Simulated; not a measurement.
# GdPt3, PBE: a self-consistent calculation at fixed positions

Program: an electronic-structure code (development build), plane waves with its own PAW datasets. The cell is a known structure type with other elements put in, then strained and with its atoms displaced. It was generated, and needn't be a real material.

## Input

Lengths are in Å, energies in eV and positions fractional. Keys for the starting density, mixing and convergence are left out.

```yaml
crystal:
  lattice:
    - [4.298755, 0.046533, 0.072043]
    - [0.046533, 4.353927, 0.074283]
    - [0.072043, 0.074283, 4.094074]
  atoms:
    - { symbol: Gd, position: [0.007761, 0.005478, 0.989808] }
    - { symbol: Pt, position: [0.991294, 0.491452, 0.510996] }
    - { symbol: Pt, position: [0.500718, 0.008574, 0.490171] }
    - { symbol: Pt, position: [0.483379, 0.498063, 0.995442] }
kpoints:
  mp_grid: { grid: [4, 4, 5], shift: [0.5, 0.0, 0.0] }
magnetization:
  spin_polarized: false
scf:
  occupations: { method: fermi_dirac }
  lower_state_search: "off"
hamiltonian:
  pseudopotentials: { kind: paw }
  xc: pbe
basis:
  ecutwfc: 420
```

## Result

- Free energy: -46897.2690 eV per cell, -11724.3172 eV per atom (its zero depends on the PAW datasets)
- Energy extrapolated to zero smearing: -46896.7998 eV per cell
- Valence electrons: 72
- k-points at the start of the run: 40
- Spin: not polarised

Electrons near each atom are the smooth valence density's integral over a sphere (radii in Å: Gd 1.40, Pt 1.40). The spheres may overlap, only waves up to 11 Å⁻¹ are summed, and the values aren't ionic charges.

| Atom | Electrons |
|---|---|
| Gd 1 | 15.94 |
| Pt 2 | 16.85 |
| Pt 3 | 16.85 |
| Pt 4 | 16.83 |

Long-wave Fourier components of the smooth valence density, as the integral over the cell of the density times exp(-iG·r), in electrons:

| h k l | d, Å | Re | Im |
|---|---|---|---|
| 0 1 0 | 4.351 | -0.53 | -2.15 |
| 1 0 0 | 4.296 | -0.48 | -1.29 |
| 0 0 1 | 4.090 | -0.50 | 1.33 |
| 1 1 0 | 3.089 | -0.42 | -0.17 |
| 0 1 1 | 3.033 | -0.36 | -0.40 |
| 1 -1 0 | 3.026 | -0.42 | 0.32 |
| 1 0 1 | 3.014 | -0.28 | -0.50 |
| 0 1 -1 | 2.930 | -0.41 | 1.69 |
| 1 0 -1 | 2.914 | -0.32 | -3.98 |
| 1 1 1 | 2.525 | 35.7 | 1.52 |
| 1 -1 -1 | 2.433 | 34.1 | 0.38 |
| 1 -1 1 | 2.432 | 34.1 | 1.82 |
| 1 1 -1 | 2.409 | 33.5 | 0.00 |
| 0 2 0 | 2.176 | 29.3 | -0.34 |

This state isn't known to be the ground state. Spin polarisation was switched off, and a magnetic state may lie much lower.
